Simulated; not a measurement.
# InO4, PBE: a self-consistent calculation at fixed positions

Program: an electronic-structure code (development build), plane waves with its own PAW datasets. The system is an isolated atom, molecule or cluster in a periodic box.

## Input

Lengths are in Å, energies in eV and positions fractional. Keys for the starting density, mixing and convergence are left out.

```yaml
crystal:
  lattice:
    - [9.714161, 0.0, 0.0]
    - [0.0, 9.714161, 0.0]
    - [0.0, 0.0, 9.714161]
  atoms:
    - { symbol: In, position: [0.5, 0.5, 0.5] }
    - { symbol: O, position: [0.612619947, 0.612619947, 0.612619947] }
    - { symbol: O, position: [0.612619947, 0.387380053, 0.387380053] }
    - { symbol: O, position: [0.387380053, 0.612619947, 0.387380053] }
    - { symbol: O, position: [0.387380053, 0.387380053, 0.612619947] }
kpoints:
  mp_grid: { grid: [1, 1, 1], shift: [0.0, 0.0, 0.0] }
magnetization:
  spin_polarized: false
scf:
  occupations: { method: fermi_dirac }
  lower_state_search: "off"
hamiltonian:
  pseudopotentials: { kind: paw }
  xc: pbe
total_charge: 1
basis:
  ecutwfc: 420
```

## Result

- Free energy: -7840.4235 eV per cell, -1568.0847 eV per atom (its zero depends on the PAW datasets)
- Energy extrapolated to zero smearing: -7840.0056 eV per cell
- Valence electrons: 36
- k-points at the start of the run: 1
- Spin: not polarised

Electrons near each atom are the smooth valence density's integral over a sphere (radii in Å: In 1.40, O 0.95). The spheres may overlap, only waves up to 11 Å⁻¹ are summed, and the values aren't ionic charges.

| Atom | Electrons |
|---|---|
| In 1 | 12.43 |
| O 2 | 5.24 |
| O 3 | 5.24 |
| O 4 | 5.24 |
| O 5 | 5.24 |

Long-wave Fourier components of the smooth valence density, as its integral over the cell times exp(-iG·r), in electrons:

| h k l | d, Å | Re | Im |
|---|---|---|---|
| 0 0 1 | 9.714 | -29.0 | 0.00 |
| 0 1 0 | 9.714 | -29.0 | 0.00 |
| 1 0 0 | 9.714 | -29.0 | 0.00 |
| 0 1 1 | 6.869 | 23.8 | 0.00 |
| 0 1 -1 | 6.869 | 23.8 | 0.00 |
| 1 0 1 | 6.869 | 23.8 | 0.00 |
| 1 0 -1 | 6.869 | 23.8 | 0.00 |
| 1 1 0 | 6.869 | 23.8 | 0.00 |
| 1 -1 0 | 6.869 | 23.8 | 0.00 |
| 1 1 1 | 5.609 | -19.9 | -5.92 |
| 1 1 -1 | 5.609 | -19.9 | 5.92 |
| 1 -1 1 | 5.609 | -19.9 | 5.92 |
| 1 -1 -1 | 5.609 | -19.9 | -5.92 |
| 0 0 2 | 4.857 | 13.2 | 0.00 |

This state isn't known to be the ground state.
